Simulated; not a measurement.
# Na5ReO6, PBE: a self-consistent calculation at fixed positions

Program: an electronic-structure code (development build), plane waves with its own PAW datasets. The cell is a slab in vacuum. It was generated, and needn't be a real material.

## Input

Lengths are in Å, energies in eV and positions fractional. Keys for the starting density, mixing and convergence are left out.

```yaml
crystal:
  lattice:
    - [8.023819, 0.0, 0.0]
    - [-0.596507, 4.995098, 0.0]
    - [0.0, 0.0, 12.071266]
  atoms:
    - { symbol: Na, position: [0.927391, 0.404091, 0.044664] }
    - { symbol: Na, position: [0.776094, 0.828632, 0.128047] }
    - { symbol: Na, position: [0.254345, 0.328047, 0.128249] }
    - { symbol: Na, position: [0.424678, 0.889714, 0.044722] }
    - { symbol: Na, position: [0.15799, 0.771482, 0.20493] }
    - { symbol: Re, position: [0.618708, 0.277632, 0.217883] }
    - { symbol: O, position: [0.038904, 0.069746, 0.106443] }
    - { symbol: O, position: [0.537556, 0.523667, 0.146598] }
    - { symbol: O, position: [0.647439, 0.185198, 0.06894] }
    - { symbol: O, position: [0.149476, 0.688111, 0.033054] }
    - { symbol: O, position: [0.429323, 0.087321, 0.200416] }
    - { symbol: O, position: [0.822342, 0.469501, 0.200984] }
kpoints:
  mp_grid: { grid: [3, 4, 1], shift: [0.5, 0.5, 0.0] }
magnetization:
  spin_polarized: false
scf:
  occupations: { method: fermi_dirac }
  lower_state_search: "off"
hamiltonian:
  pseudopotentials: { kind: paw }
  xc: pbe
basis:
  ecutwfc: 420
```

## Result

- Free energy: -21698.3236 eV per cell, -1808.1936 eV per atom (its zero depends on the PAW datasets)
- Energy extrapolated to zero smearing: -21698.1897 eV per cell
- Valence electrons: 96
- k-points at the start of the run: 6
- Spin: not polarised

Electrons near each atom are the smooth valence density's integral over a sphere (radii in Å: Na 1.40, Re 1.40, O 0.95). The spheres may overlap, only waves up to 11 Å⁻¹ are summed, and the values aren't ionic charges.

| Atom | Electrons |
|---|---|
| Na 1 | 8.68 |
| Na 2 | 8.61 |
| Na 3 | 8.67 |
| Na 4 | 8.52 |
| Na 5 | 8.48 |
| Re 6 | 15.46 |
| O 7 | 5.48 |
| O 8 | 5.85 |
| O 9 | 5.69 |
| O 10 | 5.45 |
| O 11 | 5.87 |
| O 12 | 5.75 |

Long-wave Fourier components of the smooth valence density, as its integral over the cell times exp(-iG·r), in electrons:

| h k l | d, Å | Re | Im |
|---|---|---|---|
| 0 0 1 | 12.071 | 57.5 | -63.2 |
| 1 0 0 | 7.967 | -6.50 | 4.37 |
| 1 0 1 | 6.649 | 6.48 | 7.90 |
| 1 0 -1 | 6.649 | -4.82 | -8.69 |
| 0 0 2 | 6.036 | -5.55 | -58.7 |
| 0 1 0 | 4.995 | -2.26 | -8.52 |
| 1 0 2 | 4.811 | 12.1 | -3.27 |
| 1 0 -2 | 4.811 | 7.40 | -8.23 |
| 0 1 1 | 4.615 | -8.89 | 0.69 |
| 0 1 -1 | 4.615 | 8.82 | -3.90 |
| 1 -1 0 | 4.478 | -18.7 | -16.3 |
| 1 -1 1 | 4.198 | -28.8 | 5.72 |
| 1 -1 -1 | 4.198 | 5.46 | -7.66 |
| 0 0 3 | 4.024 | -22.5 | -16.3 |

This state isn't known to be the ground state.
